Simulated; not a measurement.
# Fe6Pr2P6, r2SCAN: a self-consistent calculation at fixed positions

Program: an electronic-structure code (development build), plane waves with its own PAW datasets. The cell is a known structure type with other elements put in, at an estimated volume. It was generated, and needn't be a real material.

## Input

Lengths are in Å, energies in eV and positions fractional. Keys for the starting density, mixing and convergence are left out.

```yaml
crystal:
  lattice:
    - [3.8795874, 0.0, 0.0]
    - [-1.9397937, 3.35982302, 0.0]
    - [0.0, 0.0, 19.00861269]
  atoms:
    - { symbol: Fe, position: [0.3333, 0.6667, 0.12724] }
    - { symbol: Fe, position: [0.6666, 0.3333, 0.62724] }
    - { symbol: Fe, position: [0.3333, 0.6667, 0.37276] }
    - { symbol: Fe, position: [0.6667, 0.3334, 0.87276] }
    - { symbol: Pr, position: [0.0, 0.0, 0.0] }
    - { symbol: Pr, position: [0.0, 0.0, 0.5] }
    - { symbol: P, position: [0.3333, 0.6667, 0.57775] }
    - { symbol: P, position: [0.6666, 0.3333, 0.07775] }
    - { symbol: P, position: [0.3333, 0.6667, 0.92225] }
    - { symbol: P, position: [0.6667, 0.3334, 0.42225] }
    - { symbol: Fe, position: [0.3333, 0.6667, 0.75] }
    - { symbol: Fe, position: [0.6666, 0.3333, 0.25] }
    - { symbol: P, position: [0.3333, 0.6667, 0.25] }
    - { symbol: P, position: [0.6666, 0.3333, 0.75] }
kpoints:
  mp_grid: { grid: [5, 5, 1], shift: [0.0, 0.0, 0.5] }
magnetization:
  spin_polarized: false
scf:
  occupations: { method: cold, width: 0.0542 }
  lower_state_search: standard
hamiltonian:
  pseudopotentials: { kind: paw }
  xc: r2scan
basis:
  ecutwfc: 500
```

## Result

- Free energy: -45364.7675 eV per cell, -3240.3405 eV per atom (its zero depends on the PAW datasets)
- Energy extrapolated to zero smearing: -45364.7621 eV per cell
- Valence electrons: 152
- k-points at the start of the run: 13
- Spin: not polarised

Electrons near each atom are the smooth valence density's integral over a sphere (radii in Å: Fe 1.40, Pr 1.40, P 1.39). The spheres may overlap, only waves up to 11 Å⁻¹ are summed, and the values aren't ionic charges.

| Atom | Electrons |
|---|---|
| Fe 1 | 15.59 |
| Fe 2 | 15.59 |
| Fe 3 | 15.59 |
| Fe 4 | 15.59 |
| Pr 5 | 10.66 |
| Pr 6 | 10.66 |
| P 7 | 4.79 |
| P 8 | 4.79 |
| P 9 | 4.79 |
| P 10 | 4.79 |
| Fe 11 | 15.71 |
| Fe 12 | 15.71 |
| P 13 | 4.97 |
| P 14 | 4.97 |

Long-wave Fourier components of the smooth valence density, as its integral over the cell times exp(-iG·r), in electrons:

| h k l | d, Å | Re | Im |
|---|---|---|---|
| 0 0 2 | 9.504 | -7.87 | 0.00 |
| 0 0 4 | 4.752 | -7.96 | 0.00 |
| 0 1 0 | 3.360 | -30.1 | 0.00 |
| 1 0 0 | 3.360 | -30.1 | -0.01 |
| 1 -1 0 | 3.360 | -30.1 | -0.01 |
| 0 1 1 | 3.308 | 9.26 | 0.00 |
| 0 1 -1 | 3.308 | -9.27 | 0.01 |
| 1 0 1 | 3.308 | -9.27 | 0.00 |
| 1 0 -1 | 3.308 | 9.27 | 0.00 |
| 1 -1 1 | 3.308 | 9.27 | 0.00 |
| 1 -1 -1 | 3.308 | -9.27 | 0.00 |
| 0 0 6 | 3.168 | -19.6 | 0.00 |
| 0 1 2 | 3.168 | 24.0 | -0.01 |
| 0 1 -2 | 3.168 | 24.0 | 0.01 |

This state isn't known to be the ground state.
